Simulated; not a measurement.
# Sm4Pt8, PBE: a self-consistent calculation at fixed positions

Program: an electronic-structure code (development build), plane waves with its own PAW datasets. The cell is strained, with displaced atoms. It was generated, and needn't be a real material.

## Input

Lengths are in Å, energies in eV and positions fractional. Keys for the starting density, mixing and convergence are left out.

```yaml
crystal:
  lattice:
    - [-3.840764, 7.210369, 3.463413]
    - [3.841926, -0.06855, 3.601675]
    - [3.966659, 3.764774, -0.193283]
  atoms:
    - { symbol: Sm, position: [0.001261, 0.03148, 0.002198] }
    - { symbol: Sm, position: [0.500094, 0.496187, 0.985887] }
    - { symbol: Sm, position: [0.129895, 0.384953, 0.24428] }
    - { symbol: Sm, position: [0.627918, 0.863448, 0.242134] }
    - { symbol: Pt, position: [0.307316, 0.930823, 0.632942] }
    - { symbol: Pt, position: [0.803756, 0.457127, 0.622901] }
    - { symbol: Pt, position: [0.073566, 0.712099, 0.606945] }
    - { symbol: Pt, position: [0.557028, 0.180679, 0.629368] }
    - { symbol: Pt, position: [0.313507, 0.948127, 0.10443] }
    - { symbol: Pt, position: [0.81961, 0.442884, 0.119296] }
    - { symbol: Pt, position: [0.32546, 0.469685, 0.590518] }
    - { symbol: Pt, position: [0.802515, 0.941421, 0.633066] }
kpoints:
  mp_grid: { grid: [2, 4, 4], shift: [0.5, 0.5, 0.0] }
magnetization:
  spin_polarized: false
scf:
  occupations: { method: fermi_dirac }
  lower_state_search: "off"
hamiltonian:
  pseudopotentials: { kind: paw }
  xc: pbe
basis:
  ecutwfc: 420
```

## Result

- Free energy: -133155.0384 eV per cell, -11096.2532 eV per atom (its zero depends on the PAW datasets)
- Energy extrapolated to zero smearing: -133153.5932 eV per cell
- Valence electrons: 208
- k-points at the start of the run: 16
- Spin: not polarised

Electrons near each atom are the smooth valence density's integral over a sphere (radii in Å: Sm 1.40, Pt 1.40). The spheres may overlap, only waves up to 11 Å⁻¹ are summed, and the values aren't ionic charges.

| Atom | Electrons |
|---|---|
| Sm 1 | 13.86 |
| Sm 2 | 13.90 |
| Sm 3 | 13.88 |
| Sm 4 | 13.89 |
| Pt 5 | 17.43 |
| Pt 6 | 17.28 |
| Pt 7 | 17.34 |
| Pt 8 | 17.37 |
| Pt 9 | 17.26 |
| Pt 10 | 17.15 |
| Pt 11 | 17.31 |
| Pt 12 | 17.25 |

Long-wave Fourier components of the smooth valence density, as its integral over the cell times exp(-iG·r), in electrons:

| h k l | d, Å | Re | Im |
|---|---|---|---|
| 1 0 0 | 8.447 | -2.82 | -1.00 |
| 0 1 1 | 4.619 | 0.44 | -1.57 |
| 1 0 1 | 4.614 | -0.15 | -2.59 |
| 0 0 1 | 4.532 | -16.0 | 16.9 |
| 0 1 0 | 4.476 | -0.08 | 3.65 |
| 1 -1 0 | 4.343 | -15.1 | -15.4 |
| 2 0 0 | 4.223 | -18.3 | 14.9 |
| 1 1 1 | 4.223 | -18.1 | -16.6 |
| 1 -1 -1 | 3.901 | -3.76 | 2.60 |
| 2 0 1 | 3.694 | 2.36 | 0.77 |
| 1 1 0 | 3.655 | 2.91 | -2.20 |
| 1 0 -1 | 3.571 | 2.82 | 4.97 |
| 2 -1 0 | 3.447 | -1.18 | 3.05 |
| 2 1 1 | 3.274 | 1.22 | -0.96 |

This state isn't known to be the ground state.
